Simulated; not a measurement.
# Mn2Sn2Ir2, r2SCAN: a self-consistent calculation at fixed positions

Program: an electronic-structure code (development build), plane waves with its own PAW datasets. The cell is strained, with displaced atoms. It was generated, and needn't be a real material.

## Input

Lengths are in Å, energies in eV and positions fractional. Keys for the starting density, mixing and convergence are left out.

```yaml
crystal:
  lattice:
    - [-3.111239, 6.182386, 3.131734]
    - [3.113653, 0.030648, 3.072853]
    - [3.121927, 3.08535, 0.022373]
  atoms:
    - { symbol: Mn, position: [0.007687, 0.985132, 0.98377] }
    - { symbol: Mn, position: [0.529804, 0.540474, 0.005275] }
    - { symbol: Sn, position: [0.127187, 0.344453, 0.200605] }
    - { symbol: Sn, position: [0.590845, 0.800223, 0.317171] }
    - { symbol: Ir, position: [0.264537, 0.684492, 0.546948] }
    - { symbol: Ir, position: [0.763031, 0.314314, 0.449263] }
kpoints:
  mp_grid: { grid: [3, 5, 5], shift: [0.5, 0.5, 0.0] }
magnetization:
  spin_polarized: false
scf:
  occupations: { method: fermi_dirac }
  lower_state_search: "off"
hamiltonian:
  pseudopotentials: { kind: paw }
  xc: r2scan
basis:
  ecutwfc: 500
```

## Result

- Free energy: -43774.1828 eV per cell, -7295.6971 eV per atom (its zero depends on the PAW datasets)
- Energy extrapolated to zero smearing: -43773.9519 eV per cell
- Valence electrons: 92
- k-points at the start of the run: 38
- Spin: not polarised

Electrons near each atom are the smooth valence density's integral over a sphere (radii in Å: Mn 1.40, Sn 1.40, Ir 1.40). The spheres may overlap, only waves up to 11 Å⁻¹ are summed, and the values aren't ionic charges.

| Atom | Electrons |
|---|---|
| Mn 1 | 14.22 |
| Mn 2 | 14.43 |
| Sn 3 | 12.69 |
| Sn 4 | 12.94 |
| Ir 5 | 16.16 |
| Ir 6 | 15.93 |

Long-wave Fourier components of the smooth valence density, as the integral over the cell of the density times exp(-iG·r), in electrons:

| h k l | d, Å | Re | Im |
|---|---|---|---|
| 1 0 0 | 7.177 | -1.73 | -0.28 |
| 0 1 1 | 3.757 | 0.54 | 1.83 |
| 1 0 1 | 3.705 | 11.1 | -0.59 |
| 0 1 0 | 3.695 | -11.6 | 5.20 |
| 1 1 1 | 3.591 | -8.47 | 15.3 |
| 2 0 0 | 3.589 | 2.78 | -19.1 |
| 0 0 1 | 3.555 | -0.27 | -16.7 |
| 1 -1 0 | 3.543 | 5.86 | 19.0 |
| 1 -1 -1 | 3.117 | 25.6 | -0.79 |
| 2 0 1 | 3.080 | 23.0 | -9.75 |
| 1 1 0 | 3.076 | 24.1 | -12.5 |
| 2 1 1 | 2.850 | 0.45 | 7.45 |
| 1 0 -1 | 2.837 | 0.15 | -3.63 |
| 2 -1 0 | 2.830 | 8.31 | -3.14 |

This state isn't known to be the ground state. Spin polarisation was switched off, and a magnetic state may lie much lower.
